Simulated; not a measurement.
# Co6H8, r2SCAN: a self-consistent calculation at fixed positions

Program: an electronic-structure code (development build), plane waves with its own PAW datasets. The cell is a known structure type with other elements put in, then strained and with its atoms displaced. It was generated, and needn't be a real material.

## Input

Lengths are in Å, energies in eV and positions fractional. Keys for the starting density, mixing and convergence are left out.

```yaml
crystal:
  lattice:
    - [0.240177, 4.105387, 3.949525]
    - [4.026144, 0.143812, 4.04589]
    - [4.034468, 4.210076, 0.135487]
  atoms:
    - { symbol: Co, position: [0.127845, 0.138037, 0.115222] }
    - { symbol: Co, position: [0.866117, 0.830245, 0.913231] }
    - { symbol: Co, position: [0.554915, 0.500754, 0.418951] }
    - { symbol: Co, position: [0.015148, 0.410036, 0.489013] }
    - { symbol: Co, position: [0.480708, 0.488161, 0.005368] }
    - { symbol: Co, position: [0.478416, 0.97331, 0.504934] }
    - { symbol: H, position: [0.280367, 0.185448, 0.317697] }
    - { symbol: H, position: [0.365867, 0.687898, 0.737088] }
    - { symbol: H, position: [0.231364, 0.225404, 0.78189] }
    - { symbol: H, position: [0.756917, 0.270723, 0.746509] }
    - { symbol: H, position: [0.6865, 0.310525, 0.221154] }
    - { symbol: H, position: [0.733685, 0.768468, 0.756549] }
    - { symbol: H, position: [0.320127, 0.712509, 0.209179] }
    - { symbol: H, position: [0.768901, 0.753533, 0.213508] }
kpoints:
  mp_grid: { grid: [4, 4, 4], shift: [0.5, 0.0, 0.5] }
magnetization:
  spin_polarized: false
scf:
  occupations: { method: fermi_dirac, width: 0.0597 }
  lower_state_search: "off"
hamiltonian:
  pseudopotentials: { kind: paw }
  xc: r2scan
basis:
  ecutwfc: 500
```

## Result

- Free energy: -30905.8773 eV per cell, -2207.5627 eV per atom (its zero depends on the PAW datasets)
- Energy extrapolated to zero smearing: -30905.7359 eV per cell
- Valence electrons: 110
- k-points at the start of the run: 32
- Spin: not polarised

Electrons near each atom are the smooth valence density's integral over a sphere (radii in Å: Co 1.39, H 0.66). The spheres may overlap, only waves up to 11 Å⁻¹ are summed, and the values aren't ionic charges.

| Atom | Electrons |
|---|---|
| Co 1 | 16.24 |
| Co 2 | 16.49 |
| Co 3 | 16.49 |
| Co 4 | 16.63 |
| Co 5 | 16.62 |
| Co 6 | 16.58 |
| H 7 | 0.75 |
| H 8 | 0.70 |
| H 9 | 0.67 |
| H 10 | 0.68 |
| H 11 | 0.71 |
| H 12 | 0.60 |
| H 13 | 0.65 |
| H 14 | 0.79 |

Long-wave Fourier components of the smooth valence density, as its integral over the cell times exp(-iG·r), in electrons:

| h k l | d, Å | Re | Im |
|---|---|---|---|
| 1 1 1 | 4.788 | 5.38 | 11.0 |
| 0 0 1 | 4.570 | -3.54 | -10.3 |
| 0 1 0 | 4.568 | -11.1 | -4.76 |
| 1 0 0 | 4.414 | -9.52 | 0.43 |
| 1 0 1 | 4.080 | 2.92 | 3.31 |
| 1 1 0 | 3.925 | -5.11 | -14.3 |
| 0 1 1 | 3.900 | -5.22 | 13.1 |
| 1 1 2 | 2.910 | -24.8 | 0.10 |
| 1 2 1 | 2.851 | -17.7 | -9.91 |
| 2 1 1 | 2.838 | -24.5 | -6.69 |
| 0 1 -1 | 2.819 | 19.4 | 0.73 |
| 1 -1 0 | 2.736 | 25.9 | 2.61 |
| 1 0 -1 | 2.688 | 19.2 | -4.22 |
| 2 1 2 | 2.504 | -37.6 | -6.96 |

This state isn't known to be the ground state.
